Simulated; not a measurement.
# Sm3Ge4Li4, PBE: a self-consistent calculation at fixed positions

Program: an electronic-structure code (development build), plane waves with its own PAW datasets. The cell is strained, with displaced atoms. It was generated, and needn't be a real material.

## Input

Lengths are in Å, energies in eV and positions fractional. Keys for the starting density, mixing and convergence are left out.

```yaml
crystal:
  lattice:
    - [-0.066941, 6.942578, 0.044739]
    - [4.418366, -0.043171, -0.027087]
    - [2.220718, 3.401765, -7.373416]
  atoms:
    - { symbol: Sm, position: [0.006569, 0.017206, 0.007312], spin: 5.0 }
    - { symbol: Sm, position: [0.376515, 0.880973, 0.238931], spin: 5.0 }
    - { symbol: Sm, position: [0.629123, 0.144907, 0.750116], spin: -5.0 }
    - { symbol: Ge, position: [0.690946, 0.464743, 0.990834] }
    - { symbol: Ge, position: [0.297774, 0.48122, 0.015662] }
    - { symbol: Ge, position: [0.222585, 0.221848, 0.578105] }
    - { symbol: Ge, position: [0.795437, 0.783929, 0.426874] }
    - { symbol: Li, position: [0.645854, 0.332123, 0.334397] }
    - { symbol: Li, position: [0.006349, 0.317479, 0.357107] }
    - { symbol: Li, position: [0.347937, 0.671271, 0.639867] }
    - { symbol: Li, position: [0.972986, 0.643331, 0.651643] }
kpoints:
  mp_grid: { grid: [3, 4, 3], shift: [0.5, 0.0, 0.5] }
magnetization:
  spin_polarized: true
scf:
  occupations: { method: fermi_dirac, width: 0.04 }
hamiltonian:
  pseudopotentials: { kind: paw }
  xc: pbe
basis:
  ecutwfc: 420
```

## Result

- Free energy: -42737.7657 eV per cell, -3885.2514 eV per atom (its zero depends on the PAW datasets)
- Energy extrapolated to zero smearing: -42737.6842 eV per cell
- Valence electrons: 116
- k-points at the start of the run: 19
- Spin: collinear
- Total spin moment of the cell: about 5.5 μB

Electrons near each atom are the smooth valence density's integral over a sphere (radii in Å: Sm 1.40, Ge 1.40, Li 1.40). The spheres may overlap, only waves up to 11 Å⁻¹ are summed, and the values aren't ionic charges. The spin moments are the program's own, from other spheres that don't overlap.

| Atom | Electrons | Spin moment, μB |
|---|---|---|
| Sm 1 | 13.74 | 5.46 |
| Sm 2 | 13.72 | 5.51 |
| Sm 3 | 13.72 | -5.51 |
| Ge 4 | 13.01 | -0.02 |
| Ge 5 | 13.00 | -0.03 |
| Ge 6 | 12.88 | -0.01 |
| Ge 7 | 12.92 | -0.01 |
| Li 8 | 2.85 | 0.01 |
| Li 9 | 2.93 | 0.00 |
| Li 10 | 2.89 | -0.01 |
| Li 11 | 2.92 | -0.02 |

Long-wave Fourier components of the smooth valence density, as its integral over the cell times exp(-iG·r), in electrons:

| h k l | d, Å | Re | Im |
|---|---|---|---|
| 0 0 1 | 7.381 | 11.6 | -0.94 |
| 1 0 0 | 6.313 | -5.96 | -0.57 |
| 1 0 1 | 6.251 | -8.85 | -1.73 |
| 0 1 1 | 4.246 | 8.76 | -6.51 |
| 0 1 0 | 4.218 | 3.94 | -6.70 |
| 1 0 -1 | 4.039 | 2.13 | -0.59 |
| 1 0 2 | 3.990 | -3.53 | 0.19 |
| 1 -1 0 | 3.760 | 13.8 | -2.27 |
| 1 1 1 | 3.695 | 17.6 | -1.22 |
| 0 0 2 | 3.691 | 21.1 | -3.81 |
| 2 0 1 | 3.471 | 29.4 | -5.42 |
| 1 -1 -1 | 3.374 | -3.61 | 0.83 |
| 1 -1 1 | 3.327 | 0.08 | -0.50 |
| 1 1 2 | 3.308 | 1.62 | 1.61 |

This state isn't known to be the ground state. An open f shell has many self-consistent states, and a run often ends in a higher one.
